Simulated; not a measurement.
# ZnRb2, a composed functional: a self-consistent calculation at fixed positions

Program: an electronic-structure code (development build), plane waves with its own PAW datasets. The cell is a known structure type with other elements put in, then strained and with its atoms displaced. It was generated, and needn't be a real material.

## Input

Lengths are in Å, energies in eV and positions fractional. Keys for the starting density, mixing and convergence are left out.

```yaml
crystal:
  lattice:
    - [4.192916, -0.017926, 0.012251]
    - [-2.111982, 3.538405, -0.015404]
    - [0.018851, -0.016488, 6.358366]
  atoms:
    - { symbol: Zn, position: [0.990499, 0.97249, 0.97457] }
    - { symbol: Rb, position: [0.320773, 0.642446, 0.258751] }
    - { symbol: Rb, position: [0.716685, 0.309092, 0.752572] }
kpoints:
  mp_grid: { grid: [3, 3, 2], shift: [0, 0, 0] }
magnetization:
  spin_polarized: false
scf:
  occupations: { method: fermi_dirac, width: 0.0376 }
hamiltonian:
  pseudopotentials: { kind: paw }
  xc:
    exchange: pbe
    correlation: pbe
    exx: [{ coeff: 0.151, omega: 0.607 }, { coeff: 0.06 }]
basis:
  ecutwfc: 420
```

## Result

The hybrid ran on the mesh above. Its free energy and density were then corrected to a 5×5×3 mesh, by adding the change that a PBE run showed between the two meshes.

- Free energy: -9853.2647 eV per cell, -3284.4216 eV per atom (its zero depends on the PAW datasets)
- Valence electrons: 30
- k-points at the start of the run: 10
- Spin: not polarised

Electrons near each atom are the smooth valence density's integral over a sphere (radii in Å: Zn 1.40, Rb 1.40). The spheres may overlap, only waves up to 11 Å⁻¹ are summed, and the values aren't ionic charges.

| Atom | Electrons |
|---|---|
| Zn 1 | 11.28 |
| Rb 2 | 7.55 |
| Rb 3 | 7.61 |

Long-wave Fourier components of the smooth valence density, as its integral over the cell times exp(-iG·r), in electrons:

| h k l | d, Å | Re | Im |
|---|---|---|---|
| 0 0 1 | 6.358 | 10.6 | 1.77 |
| 1 -1 0 | 3.619 | 2.86 | 0.75 |
| 1 0 0 | 3.591 | 6.00 | 0.89 |
| 0 1 0 | 3.529 | 4.17 | 0.87 |
| 0 0 2 | 3.179 | -0.58 | 3.36 |
| 1 -1 1 | 3.155 | 15.1 | -1.61 |
| 1 -1 -1 | 3.135 | 2.11 | -0.84 |
| 1 0 1 | 3.130 | 0.30 | 3.11 |
| 1 0 -1 | 3.124 | 16.8 | -1.54 |
| 0 1 -1 | 3.093 | 1.36 | -1.24 |
| 0 1 1 | 3.079 | 15.6 | 3.68 |
| 1 -1 2 | 2.397 | 10.6 | 0.30 |
| 1 0 2 | 2.383 | 8.84 | 2.29 |
| 1 -1 -2 | 2.379 | 10.5 | -3.83 |

This state isn't known to be the ground state.
